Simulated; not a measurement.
# Mg2Pb2Rh, HSE06: a self-consistent calculation at fixed positions

Program: an electronic-structure code (development build), plane waves with its own PAW datasets. The cell is a known structure type with other elements put in, at an estimated volume. It was generated, and needn't be a real material.

## Input

Lengths are in Å, energies in eV and positions fractional. Keys for the starting density, mixing and convergence are left out.

```yaml
crystal:
  lattice:
    - [2.254465, 3.904848, 0.0]
    - [-2.254465, 3.904848, 0.0]
    - [0.0, 0.0, 7.321053]
  atoms:
    - { symbol: Mg, position: [0.3333, 0.3334, 0.6299] }
    - { symbol: Mg, position: [0.6667, 0.6666, 0.3701] }
    - { symbol: Pb, position: [0.3333, 0.3334, 0.2422] }
    - { symbol: Pb, position: [0.6667, 0.6666, 0.7578] }
    - { symbol: Rh, position: [0.0, 0.0, 0.0] }
kpoints:
  mp_grid: { grid: [3, 3, 2], shift: [0, 0, 0] }
magnetization:
  spin_polarized: false
scf:
  occupations: { method: fermi_dirac, width: 0.0184 }
hamiltonian:
  pseudopotentials: { kind: paw }
  xc: hse06
basis:
  ecutwfc: 420
```

## Result

The hybrid ran on the mesh above. Its free energy and density were then corrected to a 5×5×3 mesh, by adding the change that a PBE run showed between the two meshes.

- Free energy: -34070.9327 eV per cell, -6814.1865 eV per atom (its zero depends on the PAW datasets)
- Valence electrons: 65
- k-points at the start of the run: 8
- Spin: not polarised

Electrons near each atom are the smooth valence density's integral over a sphere (radii in Å: Mg 1.40, Pb 1.40, Rh 1.40). The spheres may overlap, only waves up to 11 Å⁻¹ are summed, and the values aren't ionic charges.

| Atom | Electrons |
|---|---|
| Mg 1 | 9.00 |
| Mg 2 | 9.00 |
| Pb 3 | 12.13 |
| Pb 4 | 12.13 |
| Rh 5 | 15.85 |

Long-wave Fourier components of the smooth valence density, as its integral over the cell times exp(-iG·r), in electrons:

| h k l | d, Å | Re | Im |
|---|---|---|---|
| 0 0 1 | 7.321 | 4.35 | 0.00 |
| 1 0 0 | 3.905 | -4.39 | 0.00 |
| 1 1 0 | 3.905 | -4.39 | 0.00 |
| 0 1 0 | 3.905 | -4.42 | 0.00 |
| 0 0 2 | 3.660 | -6.35 | 0.00 |
| 1 0 1 | 3.445 | 11.3 | 0.00 |
| 1 0 -1 | 3.445 | 22.0 | 0.00 |
| 1 1 1 | 3.445 | 22.0 | 0.00 |
| 1 1 -1 | 3.445 | 11.3 | 0.00 |
| 0 1 1 | 3.445 | 11.3 | 0.00 |
| 0 1 -1 | 3.445 | 22.0 | 0.00 |
| 1 0 2 | 2.671 | 3.93 | 0.00 |
| 1 0 -2 | 2.671 | 29.0 | 0.00 |
| 1 1 2 | 2.671 | 29.0 | 0.00 |

This state isn't known to be the ground state.
